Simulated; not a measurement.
# Si4Bi4, PBEsol: a self-consistent calculation at fixed positions

Program: an electronic-structure code (development build), plane waves with its own PAW datasets. The cell is a known structure type with other elements put in, at an estimated volume, with no exact symmetry. It was generated, and needn't be a real material.

## Input

Lengths are in Å, energies in eV and positions fractional. Keys for the starting density, mixing and convergence are left out.

```yaml
crystal:
  lattice:
    - [8.21700974, -0.01712394, 0.06024079]
    - [-0.00830422, 3.90777409, 0.00691349]
    - [0.04348865, 0.01029185, 5.95182988]
  atoms:
    - { symbol: Si, position: [0.033992, 0.329397, 0.588409] }
    - { symbol: Si, position: [0.440621, 0.745856, 0.099478] }
    - { symbol: Si, position: [0.506695, 0.269537, 0.857567] }
    - { symbol: Si, position: [0.975862, 0.770948, 0.417028] }
    - { symbol: Bi, position: [0.186264, 0.25506, 0.081449] }
    - { symbol: Bi, position: [0.321437, 0.79377, 0.634305] }
    - { symbol: Bi, position: [0.694581, 0.295905, 0.357332] }
    - { symbol: Bi, position: [0.810393, 0.788492, 0.875792] }
kpoints:
  mp_grid: { grid: [3, 5, 3], shift: [0.0, 0.5, 0.0] }
magnetization:
  spin_polarized: false
scf:
  occupations: { method: fermi_dirac }
  lower_state_search: "off"
hamiltonian:
  pseudopotentials: { kind: paw }
  xc: pbesol
basis:
  ecutwfc: 420
```

## Result

- Free energy: -51449.7438 eV per cell, -6431.2180 eV per atom (its zero depends on the PAW datasets)
- Energy extrapolated to zero smearing: -51449.6664 eV per cell
- Valence electrons: 76
- k-points at the start of the run: 23
- Spin: not polarised

Electrons near each atom are the smooth valence density's integral over a sphere (radii in Å: Si 1.40, Bi 1.40). The spheres may overlap, only waves up to 11 Å⁻¹ are summed, and the values aren't ionic charges.

| Atom | Electrons |
|---|---|
| Si 1 | 3.49 |
| Si 2 | 3.25 |
| Si 3 | 3.29 |
| Si 4 | 3.48 |
| Bi 5 | 12.80 |
| Bi 6 | 12.84 |
| Bi 7 | 12.73 |
| Bi 8 | 12.72 |

Long-wave Fourier components of the smooth valence density, as its integral over the cell times exp(-iG·r), in electrons:

| h k l | d, Å | Re | Im |
|---|---|---|---|
| 1 0 0 | 8.216 | -0.07 | -0.65 |
| 0 0 1 | 5.951 | 2.82 | 2.88 |
| 1 0 1 | 4.854 | 8.35 | -2.41 |
| 1 0 -1 | 4.787 | 1.78 | -1.62 |
| 2 0 0 | 4.108 | -21.7 | 2.10 |
| 0 1 0 | 3.908 | 0.98 | -0.01 |
| 1 -1 0 | 3.535 | 0.56 | -1.40 |
| 1 1 0 | 3.523 | -0.20 | -3.01 |
| 2 0 1 | 3.404 | -18.5 | -1.23 |
| 2 0 -1 | 3.358 | 13.1 | -1.60 |
| 0 1 1 | 3.272 | -18.1 | 2.86 |
| 0 1 -1 | 3.261 | 21.1 | -6.54 |
| 1 1 1 | 3.044 | -19.7 | 0.45 |
| 1 -1 1 | 3.043 | 19.0 | 5.49 |

This state isn't known to be the ground state.
